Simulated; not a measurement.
# Mn4Sr4Sn4S, PBE: a self-consistent calculation at fixed positions

Program: an electronic-structure code (development build), plane waves with its own PAW datasets. The cell is a crystal's, with a point defect. It was generated, and needn't be a real material.

## Input

Lengths are in Å, energies in eV and positions fractional. Keys for the starting density, mixing and convergence are left out.

```yaml
crystal:
  lattice:
    - [9.769846, 0.113735, 0.001668]
    - [0.056867, 4.756111, 0.045959]
    - [0.001388, 0.0765, 8.091952]
  atoms:
    - { symbol: Mn, position: [0.379773, 0.246495, 0.479046] }
    - { symbol: Mn, position: [0.847434, 0.220262, 0.500945] }
    - { symbol: Mn, position: [0.130068, 0.771346, 0.497233] }
    - { symbol: Mn, position: [0.630001, 0.772003, 0.472749] }
    - { symbol: Sr, position: [0.122735, 0.257248, 0.183549] }
    - { symbol: Sr, position: [0.609735, 0.253661, 0.171952] }
    - { symbol: Sr, position: [0.374121, 0.778695, 0.839892] }
    - { symbol: Sr, position: [0.878305, 0.724844, 0.836204] }
    - { symbol: Sn, position: [0.133536, 0.229292, 0.717939] }
    - { symbol: Sn, position: [0.616842, 0.252015, 0.719816] }
    - { symbol: Sn, position: [0.381815, 0.76812, 0.294345] }
    - { symbol: Sn, position: [0.868985, 0.778026, 0.294066] }
    - { symbol: S, position: [0.058576, 0.748692, 0.098322] }
kpoints:
  mp_grid: { grid: [2, 4, 3], shift: [0.0, 0.5, 0.5] }
magnetization:
  spin_polarized: false
scf:
  occupations: { method: fermi_dirac }
  lower_state_search: "off"
hamiltonian:
  pseudopotentials: { kind: paw }
  xc: pbe
basis:
  ecutwfc: 420
```

## Result

- Free energy: -54767.0517 eV per cell, -4212.8501 eV per atom (its zero depends on the PAW datasets)
- Energy extrapolated to zero smearing: -54766.5685 eV per cell
- Valence electrons: 162
- k-points at the start of the run: 12
- Spin: not polarised

Electrons near each atom are the smooth valence density's integral over a sphere (radii in Å: Mn 1.40, Sr 1.40, Sn 1.40, S 1.32). The spheres may overlap, only waves up to 11 Å⁻¹ are summed, and the values aren't ionic charges.

| Atom | Electrons |
|---|---|
| Mn 1 | 14.01 |
| Mn 2 | 13.99 |
| Mn 3 | 13.95 |
| Mn 4 | 14.02 |
| Sr 5 | 8.22 |
| Sr 6 | 8.01 |
| Sr 7 | 7.98 |
| Sr 8 | 8.02 |
| Sn 9 | 12.19 |
| Sn 10 | 12.20 |
| Sn 11 | 12.29 |
| Sn 12 | 12.32 |
| S 13 | 5.56 |

Long-wave Fourier components of the smooth valence density, as its integral over the cell times exp(-iG·r), in electrons:

| h k l | d, Å | Re | Im |
|---|---|---|---|
| 1 0 0 | 9.768 | 0.94 | -1.09 |
| 0 0 1 | 8.091 | -47.4 | -7.89 |
| 1 0 1 | 6.231 | 5.53 | -2.98 |
| 1 0 -1 | 6.231 | 5.31 | -3.49 |
| 2 0 0 | 4.884 | -0.05 | -3.79 |
| 0 1 0 | 4.755 | 10.3 | 3.93 |
| 1 1 0 | 4.315 | 2.19 | 6.26 |
| 1 -1 0 | 4.236 | -0.62 | -6.62 |
| 2 0 1 | 4.181 | 23.8 | -5.13 |
| 2 0 -1 | 4.181 | -7.39 | 0.67 |
| 0 1 1 | 4.134 | 13.7 | 1.27 |
| 0 1 -1 | 4.065 | -27.6 | 4.22 |
| 0 0 2 | 4.045 | -0.90 | 8.03 |
| 1 1 1 | 3.835 | 1.25 | 0.86 |

This state isn't known to be the ground state.
